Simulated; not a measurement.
# Ge4N4O2, PBE: a self-consistent calculation at fixed positions

Program: an electronic-structure code (development build), plane waves with its own PAW datasets. The cell is strained, with displaced atoms. It was generated, and needn't be a real material.

## Input

Lengths are in Å, energies in eV and positions fractional. Keys for the starting density, mixing and convergence are left out.

```yaml
crystal:
  lattice:
    - [4.556327, 2.86564, -0.035116]
    - [4.552364, -2.85921, -0.019043]
    - [0.029673, 0.014291, -4.953186]
  atoms:
    - { symbol: Ge, position: [0.318629, 0.018291, 0.627513] }
    - { symbol: Ge, position: [0.682339, 8.6e-05, 0.146037] }
    - { symbol: Ge, position: [0.96794, 0.691236, 0.63165] }
    - { symbol: Ge, position: [0.009422, 0.304355, 0.131789] }
    - { symbol: "N", position: [0.340596, 0.040746, 0.291908] }
    - { symbol: "N", position: [0.644974, 0.949753, 0.789017] }
    - { symbol: "N", position: [0.956422, 0.652162, 0.295767] }
    - { symbol: "N", position: [0.040279, 0.343846, 0.771889] }
    - { symbol: O, position: [0.271367, 0.722053, 0.755742] }
    - { symbol: O, position: [0.728299, 0.25257, 0.252279] }
kpoints:
  mp_grid: { grid: [4, 4, 4], shift: [0.0, 0.0, 0.5] }
magnetization:
  spin_polarized: false
scf:
  occupations: { method: fermi_dirac }
  lower_state_search: "off"
hamiltonian:
  pseudopotentials: { kind: paw }
  xc: pbe
basis:
  ecutwfc: 420
```

## Result

- Free energy: -19848.6001 eV per cell, -1984.8600 eV per atom (its zero depends on the PAW datasets)
- Energy extrapolated to zero smearing: -19848.6001 eV per cell
- Valence electrons: 88
- k-points at the start of the run: 32
- Spin: not polarised

Electrons near each atom are the smooth valence density's integral over a sphere (radii in Å: Ge 1.40, N 1.02, O 0.95). The spheres may overlap, only waves up to 11 Å⁻¹ are summed, and the values aren't ionic charges.

| Atom | Electrons |
|---|---|
| Ge 1 | 14.73 |
| Ge 2 | 14.95 |
| Ge 3 | 14.66 |
| Ge 4 | 14.25 |
| N 5 | 5.23 |
| N 6 | 5.16 |
| N 7 | 5.15 |
| N 8 | 5.11 |
| O 9 | 5.71 |
| O 10 | 5.97 |

Long-wave Fourier components of the smooth valence density, as the integral over the cell of the density times exp(-iG·r), in electrons:

| h k l | d, Å | Re | Im |
|---|---|---|---|
| 0 0 1 | 4.953 | -1.67 | -0.66 |
| 1 0 0 | 4.850 | 15.2 | 1.45 |
| 0 1 0 | 4.844 | 17.4 | -1.25 |
| 1 1 0 | 4.554 | -23.9 | -0.05 |
| 1 0 1 | 3.485 | 17.4 | 11.2 |
| 0 1 1 | 3.466 | -19.1 | -14.4 |
| 0 1 -1 | 3.460 | 18.2 | -10.8 |
| 1 0 -1 | 3.446 | -17.5 | 11.1 |
| 1 1 1 | 3.373 | 3.69 | -2.14 |
| 1 1 -1 | 3.333 | 1.62 | 1.57 |
| 1 -1 0 | 2.862 | -23.8 | 0.04 |
| 2 1 0 | 2.684 | -28.7 | -1.23 |
| 1 2 0 | 2.681 | -28.1 | -0.83 |
| 1 -1 1 | 2.484 | 10.9 | 26.0 |

This state isn't known to be the ground state.
